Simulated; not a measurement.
# PrSb, PBE: a self-consistent calculation at fixed positions

Program: an electronic-structure code (development build), plane waves with its own PAW datasets. The cell is a known structure type with other elements put in, then strained and with its atoms displaced. It was generated, and needn't be a real material.

## Input

Lengths are in Å, energies in eV and positions fractional. Keys for the starting density, mixing and convergence are left out.

```yaml
crystal:
  lattice:
    - [0.094471, 3.27781, 3.253039]
    - [3.20179, 0.182293, 3.165217]
    - [3.067574, 3.055771, 0.316509]
  atoms:
    - { symbol: Pr, position: [0.972542, 0.006248, 0.061287] }
    - { symbol: Sb, position: [0.472242, 0.471865, 0.46128] }
kpoints:
  mp_grid: { grid: [5, 5, 6], shift: [0.5, 0.0, 0.5] }
magnetization:
  spin_polarized: false
scf:
  occupations: { method: fermi_dirac }
  lower_state_search: "off"
hamiltonian:
  pseudopotentials: { kind: paw }
  xc: pbe
basis:
  ecutwfc: 420
```

## Result

- Free energy: -13419.5844 eV per cell, -6709.7922 eV per atom (its zero depends on the PAW datasets)
- Energy extrapolated to zero smearing: -13419.3567 eV per cell
- Valence electrons: 28
- k-points at the start of the run: 75
- Spin: not polarised

Electrons near each atom are the smooth valence density's integral over a sphere (radii in Å: Pr 1.40, Sb 1.40). The spheres may overlap, only waves up to 11 Å⁻¹ are summed, and the values aren't ionic charges.

| Atom | Electrons |
|---|---|
| Pr 1 | 10.58 |
| Sb 2 | 13.44 |

Long-wave Fourier components of the smooth valence density, as its integral over the cell times exp(-iG·r), in electrons:

| h k l | d, Å | Re | Im |
|---|---|---|---|
| 1 1 1 | 3.771 | -1.64 | -7.82 |
| 1 0 0 | 3.620 | -3.19 | -0.59 |
| 0 1 0 | 3.482 | -3.11 | -2.06 |
| 0 0 1 | 3.283 | -3.48 | -4.72 |
| 0 1 1 | 3.081 | 13.5 | 1.36 |
| 1 0 1 | 3.055 | 13.8 | 2.48 |
| 1 1 0 | 3.025 | 14.0 | 3.84 |
| 2 1 1 | 2.307 | 8.42 | 4.49 |
| 1 2 1 | 2.245 | 7.92 | 3.69 |
| 1 -1 0 | 2.192 | 9.46 | 0.64 |
| 1 1 2 | 2.147 | 6.62 | 2.94 |
| 1 0 -1 | 2.081 | 8.38 | 1.02 |
| 0 1 -1 | 2.020 | 8.23 | 0.46 |
| 2 2 1 | 1.937 | -1.00 | -4.83 |

This state isn't known to be the ground state.
